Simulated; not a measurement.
# BaCoPr2O5, r2SCAN: a self-consistent calculation at fixed positions

Program: an electronic-structure code (development build), plane waves with its own PAW datasets. The cell is a known structure type with other elements put in, at an estimated volume. It was generated, and needn't be a real material.

## Input

Lengths are in Å, energies in eV and positions fractional. Keys for the starting density, mixing and convergence are left out.

```yaml
crystal:
  lattice:
    - [0.0, 5.97510414, 0.0]
    - [3.84264903, 0.0, 0.0]
    - [1.92132452, 2.98755207, -5.8623971]
  atoms:
    - { symbol: Ba, position: [0.0, 0.0, 0.0] }
    - { symbol: Co, position: [0.5, 0.5, 0.0] }
    - { symbol: Pr, position: [0.7026, 0.2026, 0.5948] }
    - { symbol: Pr, position: [0.2974, 0.7974, 0.4052] }
    - { symbol: O, position: [0.115, 0.356, 0.288] }
    - { symbol: O, position: [0.597, 0.356, 0.288] }
    - { symbol: O, position: [0.885, 0.644, 0.712] }
    - { symbol: O, position: [0.403, 0.644, 0.712] }
    - { symbol: O, position: [0.5, 0.0, 0.0] }
kpoints:
  mp_grid: { grid: [4, 5, 3], shift: [0.5, 0.5, 0.0] }
magnetization:
  spin_polarized: true
scf:
  occupations: { method: fermi_dirac }
hamiltonian:
  pseudopotentials: { kind: paw }
  xc: r2scan
basis:
  ecutwfc: 500
```

## Result

- Free energy: -27849.7571 eV per cell, -3094.4175 eV per atom (its zero depends on the PAW datasets)
- Energy extrapolated to zero smearing: -27849.7361 eV per cell
- Valence electrons: 83
- k-points at the start of the run: 30
- Spin: collinear
- Total spin moment of the cell: about 6.9 μB

Electrons near each atom are the smooth valence density's integral over a sphere (radii in Å: Ba 1.40, Co 1.39, Pr 1.40, O 0.95). The spheres may overlap, only waves up to 11 Å⁻¹ are summed, and the values aren't ionic charges. The spin moments are the program's own, from other spheres that don't overlap.

| Atom | Electrons | Spin moment, μB |
|---|---|---|
| Ba 1 | 7.33 | 0.00 |
| Co 2 | 16.78 | 2.43 |
| Pr 3 | 10.50 | 1.88 |
| Pr 4 | 10.50 | 1.88 |
| O 5 | 5.68 | 0.03 |
| O 6 | 5.68 | 0.03 |
| O 7 | 5.68 | 0.03 |
| O 8 | 5.68 | 0.03 |
| O 9 | 5.81 | 0.10 |

Long-wave Fourier components of the smooth valence density, as its integral over the cell times exp(-iG·r), in electrons:

| h k l | d, Å | Re | Im |
|---|---|---|---|
| 0 0 1 | 5.862 | 6.27 | 0.00 |
| 1 0 0 | 5.324 | -20.4 | 0.00 |
| 1 0 1 | 5.324 | -20.4 | 0.00 |
| 0 1 0 | 3.651 | -12.3 | 0.00 |
| 0 1 1 | 3.651 | -12.3 | 0.00 |
| 1 0 2 | 3.271 | -2.89 | 0.00 |
| 1 0 -1 | 3.271 | -2.89 | 0.00 |
| 1 1 1 | 3.232 | 0.51 | 0.00 |
| 1 -1 0 | 3.232 | 0.51 | 0.00 |
| 2 0 1 | 2.988 | 13.4 | 0.00 |
| 0 0 2 | 2.931 | 8.09 | 0.00 |
| 1 1 2 | 2.830 | 19.2 | 0.00 |
| 1 1 0 | 2.830 | 19.2 | 0.00 |
| 1 -1 1 | 2.830 | 19.2 | 0.00 |

This state isn't known to be the ground state. An open f shell has many self-consistent states, and a run often ends in a higher one.
